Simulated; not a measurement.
# Y, a composed functional: a self-consistent calculation at fixed positions

Program: an electronic-structure code (development build), plane waves with its own PAW datasets. The cell is a known structure type with other elements put in, at an estimated volume. It was generated, and needn't be a real material.

## Input

Lengths are in Å, energies in eV and positions fractional. Keys for the starting density, mixing and convergence are left out.

```yaml
crystal:
  lattice:
    - [0.0, 2.465418, 2.465418]
    - [2.465418, 0.0, 2.465418]
    - [2.465418, 2.465418, 0.0]
  atoms:
    - { symbol: "Y", position: [0.0, 0.0, 0.0] }
kpoints:
  mp_grid: { grid: [6, 6, 6], shift: [0.0, 0.0, 0.0] }
magnetization:
  spin_polarized: false
scf:
  occupations: { method: methfessel_paxton, width: 0.1228 }
  lower_state_search: "off"
hamiltonian:
  pseudopotentials: { kind: paw }
  xc: { exchange: { slater: 0.83, rpw86: 0.17 }, correlation: pbe }
basis:
  ecutwfc: 420
```

## Result

- Free energy: -3733.3331 eV per cell, -3733.3331 eV per atom (its zero depends on the PAW datasets)
- Energy extrapolated to zero smearing: -3733.3332 eV per cell
- Valence electrons: 11
- k-points at the start of the run: 16
- Spin: not polarised

Electrons near each atom are the smooth valence density's integral over a sphere (radii in Å: Y 1.40). The spheres may overlap, only waves up to 11 Å⁻¹ are summed, and the values aren't ionic charges.

| Atom | Electrons |
|---|---|
| Y 1 | 8.92 |

Long-wave Fourier components of the smooth valence density, as its integral over the cell times exp(-iG·r), in electrons:

| h k l | d, Å | Re | Im |
|---|---|---|---|
| 0 0 1 | 2.847 | 4.87 | 0.00 |
| 0 1 0 | 2.847 | 4.87 | 0.00 |
| 1 0 0 | 2.847 | 4.87 | 0.00 |
| 1 1 1 | 2.847 | 4.87 | 0.00 |
| 0 1 1 | 2.465 | 4.06 | 0.00 |
| 1 0 1 | 2.465 | 4.06 | 0.00 |
| 1 1 0 | 2.465 | 4.06 | 0.00 |
| 0 1 -1 | 1.743 | 2.09 | 0.00 |
| 1 0 -1 | 1.743 | 2.09 | 0.00 |
| 1 1 2 | 1.743 | 2.09 | 0.00 |
| 1 2 1 | 1.743 | 2.09 | 0.00 |
| 1 -1 0 | 1.743 | 2.09 | 0.00 |
| 2 1 1 | 1.743 | 2.09 | 0.00 |
| 0 1 2 | 1.487 | 1.19 | 0.00 |

This state isn't known to be the ground state.
